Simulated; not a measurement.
# EuAg, r2SCAN: a self-consistent calculation at fixed positions

Program: an electronic-structure code (development build), plane waves with its own PAW datasets. The cell is a known structure type with other elements put in, at an estimated volume. It was generated, and needn't be a real material.

## Input

Lengths are in Å, energies in eV and positions fractional. Keys for the starting density, mixing and convergence are left out.

```yaml
crystal:
  lattice:
    - [3.771931, 0.0, 0.0]
    - [0.0, 3.771931, 0.0]
    - [0.0, 0.0, 3.771931]
  atoms:
    - { symbol: Eu, position: [0.0, 0.0, 0.0] }
    - { symbol: Ag, position: [0.5, 0.5, 0.5] }
kpoints:
  mp_grid: { grid: [5, 5, 5], shift: [0.5, 0.5, 0.5] }
magnetization:
  spin_polarized: false
scf:
  occupations: { method: fermi_dirac, width: 0.0818 }
  lower_state_search: standard
hamiltonian:
  pseudopotentials: { kind: paw }
  xc: r2scan
basis:
  ecutwfc: 500
```

## Result

- Free energy: -16377.2012 eV per cell, -8188.6006 eV per atom (its zero depends on the PAW datasets)
- Energy extrapolated to zero smearing: -16377.1423 eV per cell
- Valence electrons: 36
- k-points at the start of the run: 63 (the crystal's symmetry wasn't imposed)
- Spin: not polarised

Electrons near each atom are the smooth valence density's integral over a sphere (radii in Å: Eu 1.40, Ag 1.40). The spheres may overlap, only waves up to 11 Å⁻¹ are summed, and the values aren't ionic charges.

| Atom | Electrons |
|---|---|
| Eu 1 | 14.68 |
| Ag 2 | 18.08 |

Long-wave Fourier components of the smooth valence density, as the integral over the cell of the density times exp(-iG·r), in electrons:

| h k l | d, Å | Re | Im |
|---|---|---|---|
| 0 0 1 | 3.772 | -3.17 | 0.00 |
| 0 1 0 | 3.772 | -3.15 | 0.00 |
| 1 0 0 | 3.772 | -3.15 | 0.00 |
| 0 1 1 | 2.667 | 20.1 | 0.00 |
| 0 1 -1 | 2.667 | 20.1 | 0.00 |
| 1 0 1 | 2.667 | 20.1 | 0.00 |
| 1 0 -1 | 2.667 | 20.1 | 0.00 |
| 1 1 0 | 2.667 | 20.1 | 0.00 |
| 1 -1 0 | 2.667 | 20.1 | 0.00 |
| 1 1 1 | 2.178 | -2.40 | 0.00 |
| 1 1 -1 | 2.178 | -2.40 | 0.00 |
| 1 -1 1 | 2.178 | -2.38 | 0.00 |
| 1 -1 -1 | 2.178 | -2.40 | 0.00 |
| 0 0 2 | 1.886 | 13.0 | 0.00 |

This state isn't known to be the ground state. Spin polarisation was switched off, and a magnetic state may lie much lower.
